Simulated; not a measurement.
# MnCo3, PBE: a self-consistent calculation at fixed positions

Program: an electronic-structure code (development build), plane waves with its own PAW datasets. The cell is a known structure type with other elements put in, at an estimated volume. It was generated, and needn't be a real material.

## Input

Lengths are in Å, energies in eV and positions fractional. Keys for the starting density, mixing and convergence are left out.

```yaml
crystal:
  lattice:
    - [3.47731318, 0.0, 0.0]
    - [0.0, 3.47731318, 0.0]
    - [0.0, 0.0, 3.47731318]
  atoms:
    - { symbol: Mn, position: [0.0, 0.0, 0.0], spin: 3.89, spin_axis: [-0.25459, -0.53586, -0.80501] }
    - { symbol: Co, position: [0.0, 0.5, 0.5], spin: 2.6, spin_axis: [0.01544, 0.31636, 0.94851] }
    - { symbol: Co, position: [0.5, 0.0, 0.5], spin: 2.6, spin_axis: [-0.86734, -0.45916, 0.1921] }
    - { symbol: Co, position: [0.5, 0.5, 0.0], spin: 2.6, spin_axis: [0.9668, 0.1122, -0.22958] }
kpoints:
  mp_grid: { grid: [5, 5, 5], shift: [0.0, 0.0, 0.0] }
magnetization:
  noncollinear: true
  spin_orbit: false
scf:
  occupations: { method: fermi_dirac }
hamiltonian:
  pseudopotentials: { kind: paw }
  xc: pbe
basis:
  ecutwfc: 420
```

## Result

The moments were held by a constraint that the input above leaves out: spin_locking {"lock_directions": true}.

- Free energy: -19277.2118 eV per cell, -4819.3030 eV per atom (its zero depends on the PAW datasets)
- Energy extrapolated to zero smearing: -19277.1196 eV per cell
- Valence electrons: 66
- k-points at the start of the run: 27
- Spin: spinor wavefunctions
- Total spin moment of the cell: about (-0.5, -1.1, -1.6) μB

Electrons near each atom are the smooth valence density's integral over a sphere (radii in Å: Mn 1.40, Co 1.39). The spheres may overlap, only waves up to 11 Å⁻¹ are summed, and the values aren't ionic charges. The spin moments are the program's own, under a smooth weight round each atom that overlaps its neighbours', so an atom can show some of a neighbour's spin and they needn't add up to the total.

| Atom | Electrons | Spin moment (x, y, z), μB |
|---|---|---|
| Mn 1 | 15.18 | -0.52, -1.09, -1.64 |
| Co 2 | 17.31 | -0.01, 0.04, 0.14 |
| Co 3 | 17.32 | -0.01, -0.02, -0.02 |
| Co 4 | 17.32 | 0.01, -0.01, -0.03 |

Long-wave Fourier components of the smooth valence density, as its integral over the cell times exp(-iG·r), in electrons:

| h k l | d, Å | Re | Im |
|---|---|---|---|
| 0 0 1 | 3.477 | -2.21 | 0.00 |
| 0 1 0 | 3.477 | -2.21 | 0.00 |
| 1 0 0 | 3.477 | -2.21 | 0.00 |
| 0 1 1 | 2.459 | -2.18 | 0.00 |
| 0 1 -1 | 2.459 | -2.18 | 0.00 |
| 1 0 1 | 2.459 | -2.18 | 0.00 |
| 1 0 -1 | 2.459 | -2.18 | 0.00 |
| 1 1 0 | 2.459 | -2.18 | 0.00 |
| 1 -1 0 | 2.459 | -2.18 | 0.00 |
| 1 1 1 | 2.008 | 36.1 | 0.00 |
| 1 1 -1 | 2.008 | 36.1 | 0.00 |
| 1 -1 1 | 2.008 | 36.1 | 0.00 |
| 1 -1 -1 | 2.008 | 36.1 | 0.00 |
| 0 0 2 | 1.739 | 31.4 | 0.00 |
